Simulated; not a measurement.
# O4Sr2Pb, HSE06: a self-consistent calculation at fixed positions

Program: an electronic-structure code (development build), plane waves with its own PAW datasets. The cell is a known structure type with other elements put in, then strained and with its atoms displaced. It was generated, and needn't be a real material.

## Input

Lengths are in Å, energies in eV and positions fractional. Keys for the starting density, mixing and convergence are left out.

```yaml
crystal:
  lattice:
    - [-0.054615, 4.1533, -0.04762]
    - [4.045979, -0.054615, 0.073813]
    - [1.881423, 2.123057, -6.209082]
  atoms:
    - { symbol: O, position: [0.024362, 0.471692, 0.993279] }
    - { symbol: O, position: [0.500014, 0.016034, 0.008097] }
    - { symbol: Sr, position: [0.356267, 0.33043, 0.300286] }
    - { symbol: Sr, position: [0.63121, 0.636939, 0.71877] }
    - { symbol: Pb, position: [0.014463, 0.03983, 0.00353] }
    - { symbol: O, position: [0.164883, 0.141643, 0.677542] }
    - { symbol: O, position: [0.861046, 0.887482, 0.31462] }
kpoints:
  mp_grid: { grid: [3, 3, 2], shift: [0, 0, 0] }
magnetization:
  spin_polarized: false
scf:
  occupations: { method: cold, width: 0.1955 }
hamiltonian:
  pseudopotentials: { kind: paw }
  xc: hse06
basis:
  ecutwfc: 420
```

## Result

The hybrid ran on the mesh above. Its free energy and density were then corrected to a 5×5×3 mesh, by adding the change that a PBE run showed between the two meshes.

- Free energy: -21273.4011 eV per cell, -3039.0573 eV per atom (its zero depends on the PAW datasets)
- Valence electrons: 58
- k-points at the start of the run: 10
- Spin: not polarised

Electrons near each atom are the smooth valence density's integral over a sphere (radii in Å: O 0.95, Sr 1.40, Pb 1.40). The spheres may overlap, only waves up to 11 Å⁻¹ are summed, and the values aren't ionic charges.

| Atom | Electrons |
|---|---|
| O 1 | 5.99 |
| O 2 | 5.81 |
| Sr 3 | 8.07 |
| Sr 4 | 8.03 |
| Pb 5 | 13.34 |
| O 6 | 5.71 |
| O 7 | 5.75 |

Long-wave Fourier components of the smooth valence density, as the integral over the cell of the density times exp(-iG·r), in electrons:

| h k l | d, Å | Re | Im |
|---|---|---|---|
| 0 0 1 | 6.218 | 14.3 | -0.19 |
| 1 0 1 | 3.965 | 7.55 | -1.51 |
| 1 0 0 | 3.911 | 7.36 | -2.46 |
| 0 1 0 | 3.886 | 9.48 | -5.09 |
| 0 1 1 | 3.805 | 4.84 | -4.90 |
| 0 0 2 | 3.109 | 2.49 | 0.29 |
| 1 0 2 | 2.967 | 6.75 | -1.23 |
| 0 1 -1 | 2.948 | 7.00 | -0.10 |
| 1 -1 0 | 2.935 | 16.4 | 1.67 |
| 1 0 -1 | 2.901 | 6.27 | 0.12 |
| 1 1 1 | 2.859 | 15.1 | -2.66 |
| 0 1 2 | 2.843 | 5.79 | -3.82 |
| 1 -1 1 | 2.698 | -6.95 | 2.15 |
| 1 -1 -1 | 2.612 | -7.52 | 2.11 |

This state isn't known to be the ground state.
